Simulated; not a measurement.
# RhAs, PBE: a self-consistent calculation at fixed positions

Program: an electronic-structure code (development build), plane waves with its own PAW datasets. The cell is a known structure type with other elements put in, at an estimated volume. It was generated, and needn't be a real material.

## Input

Lengths are in Å, energies in eV and positions fractional. Keys for the starting density, mixing and convergence are left out.

```yaml
crystal:
  lattice:
    - [3.225006, 0.0, 0.0]
    - [0.0, 3.225006, 0.0]
    - [0.0, 0.0, 3.225006]
  atoms:
    - { symbol: Rh, position: [0.5, 0.5, 0.5] }
    - { symbol: As, position: [0.0, 0.0, 0.0] }
kpoints:
  mp_grid: { grid: [6, 6, 6], shift: [0.0, 0.0, 0.0] }
magnetization:
  spin_polarized: false
scf:
  occupations: { method: tetrahedron }
  lower_state_search: "off"
hamiltonian:
  pseudopotentials: { kind: paw }
  xc: pbe
basis:
  ecutwfc: 420
```

## Result

- Free energy: -11259.1362 eV per cell, -5629.5681 eV per atom (its zero depends on the PAW datasets)
- Valence electrons: 32
- k-points at the start of the run: 20
- Spin: not polarised

Electrons near each atom are the smooth valence density's integral over a sphere (radii in Å: Rh 1.40, As 1.40). The spheres may overlap, only waves up to 11 Å⁻¹ are summed, and the values aren't ionic charges.

| Atom | Electrons |
|---|---|
| Rh 1 | 16.08 |
| As 2 | 13.91 |

Long-wave Fourier components of the smooth valence density, as the integral over the cell of the density times exp(-iG·r), in electrons:

| h k l | d, Å | Re | Im |
|---|---|---|---|
| 0 0 1 | 3.225 | -0.89 | 0.00 |
| 0 1 0 | 3.225 | -0.89 | 0.00 |
| 1 0 0 | 3.225 | -0.89 | 0.00 |
| 0 1 1 | 2.280 | 16.1 | 0.00 |
| 0 1 -1 | 2.280 | 16.1 | 0.00 |
| 1 0 1 | 2.280 | 16.1 | 0.00 |
| 1 0 -1 | 2.280 | 16.1 | 0.00 |
| 1 1 0 | 2.280 | 16.1 | 0.00 |
| 1 -1 0 | 2.280 | 16.1 | 0.00 |
| 1 1 1 | 1.862 | 0.69 | 0.00 |
| 1 1 -1 | 1.862 | 0.69 | 0.00 |
| 1 -1 1 | 1.862 | 0.69 | 0.00 |
| 1 -1 -1 | 1.862 | 0.69 | 0.00 |
| 0 0 2 | 1.613 | 10.1 | 0.00 |

This state isn't known to be the ground state.
